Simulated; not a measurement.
# Nd2Ni2Mg10N, PBE: a self-consistent calculation at fixed positions

Program: an electronic-structure code (development build), plane waves with its own PAW datasets. The cell is a crystal's, with a point defect. It was generated, and needn't be a real material.

## Input

Lengths are in Å, energies in eV and positions fractional. Keys for the starting density, mixing and convergence are left out.

```yaml
crystal:
  lattice:
    - [4.439395, -0.067301, 0.001398]
    - [2.294682, -4.891204, 0.104139]
    - [-0.004301, 0.285686, -14.228247]
  atoms:
    - { symbol: Nd, position: [0.631784, 0.788445, 0.748195] }
    - { symbol: Nd, position: [0.401805, 0.213495, 0.24705] }
    - { symbol: Ni, position: [0.336386, 0.338528, 0.746536] }
    - { symbol: Ni, position: [0.664268, 0.64169, 0.246292] }
    - { symbol: Mg, position: [0.896642, 0.198848, 0.853174] }
    - { symbol: Mg, position: [0.086301, 0.81246, 0.354606] }
    - { symbol: Mg, position: [0.107026, 0.780639, 0.139923] }
    - { symbol: Mg, position: [0.898842, 0.201455, 0.64096] }
    - { symbol: Mg, position: [0.21623, 0.590675, 0.919311] }
    - { symbol: Mg, position: [0.768185, 0.417445, 0.421945] }
    - { symbol: Mg, position: [0.785499, 0.414335, 0.077174] }
    - { symbol: Mg, position: [0.181771, 0.594554, 0.581128] }
    - { symbol: Mg, position: [0.516138, 0.029253, 0.001495] }
    - { symbol: Mg, position: [0.469741, 0.026065, 0.498243] }
    - { symbol: "N", position: [0.246175, 0.45007, 0.07913] }
kpoints:
  mp_grid: { grid: [5, 4, 2], shift: [0.0, 0.5, 0.5] }
magnetization:
  spin_polarized: false
scf:
  occupations: { method: fermi_dirac }
  lower_state_search: "off"
hamiltonian:
  pseudopotentials: { kind: paw }
  xc: pbe
basis:
  ecutwfc: 420
```

## Result

- Free energy: -45962.3125 eV per cell, -3064.1542 eV per atom (its zero depends on the PAW datasets)
- Energy extrapolated to zero smearing: -45961.6220 eV per cell
- Valence electrons: 169
- k-points at the start of the run: 20
- Spin: not polarised

Electrons near each atom are the smooth valence density's integral over a sphere (radii in Å: Nd 1.40, Ni 1.38, Mg 1.40, N 1.02). The spheres may overlap, only waves up to 11 Å⁻¹ are summed, and the values aren't ionic charges.

| Atom | Electrons |
|---|---|
| Nd 1 | 11.59 |
| Nd 2 | 11.55 |
| Ni 3 | 17.55 |
| Ni 4 | 17.52 |
| Mg 5 | 9.00 |
| Mg 6 | 8.97 |
| Mg 7 | 9.61 |
| Mg 8 | 9.02 |
| Mg 9 | 8.95 |
| Mg 10 | 8.94 |
| Mg 11 | 9.13 |
| Mg 12 | 8.96 |
| Mg 13 | 8.93 |
| Mg 14 | 8.90 |
| N 15 | 4.83 |

Long-wave Fourier components of the smooth valence density, as its integral over the cell times exp(-iG·r), in electrons:

| h k l | d, Å | Re | Im |
|---|---|---|---|
| 0 0 1 | 14.219 | 4.48 | -2.10 |
| 0 0 2 | 7.109 | -25.5 | -6.48 |
| 0 1 0 | 4.853 | -20.2 | -4.67 |
| 0 0 3 | 4.740 | 0.21 | -5.20 |
| 0 1 -1 | 4.652 | -27.4 | -4.34 |
| 0 1 1 | 4.536 | 18.1 | 3.28 |
| 0 1 -2 | 4.088 | 10.9 | -7.44 |
| 1 1 0 | 4.083 | -8.35 | 8.05 |
| 1 0 0 | 3.990 | -10.9 | -2.30 |
| 1 1 -1 | 3.943 | 15.2 | 7.64 |
| 0 1 2 | 3.933 | 9.43 | 3.40 |
| 1 1 1 | 3.907 | -15.9 | 3.35 |
| 1 0 1 | 3.859 | 11.7 | 0.03 |
| 1 0 -1 | 3.825 | -14.0 | -4.43 |

This state isn't known to be the ground state.
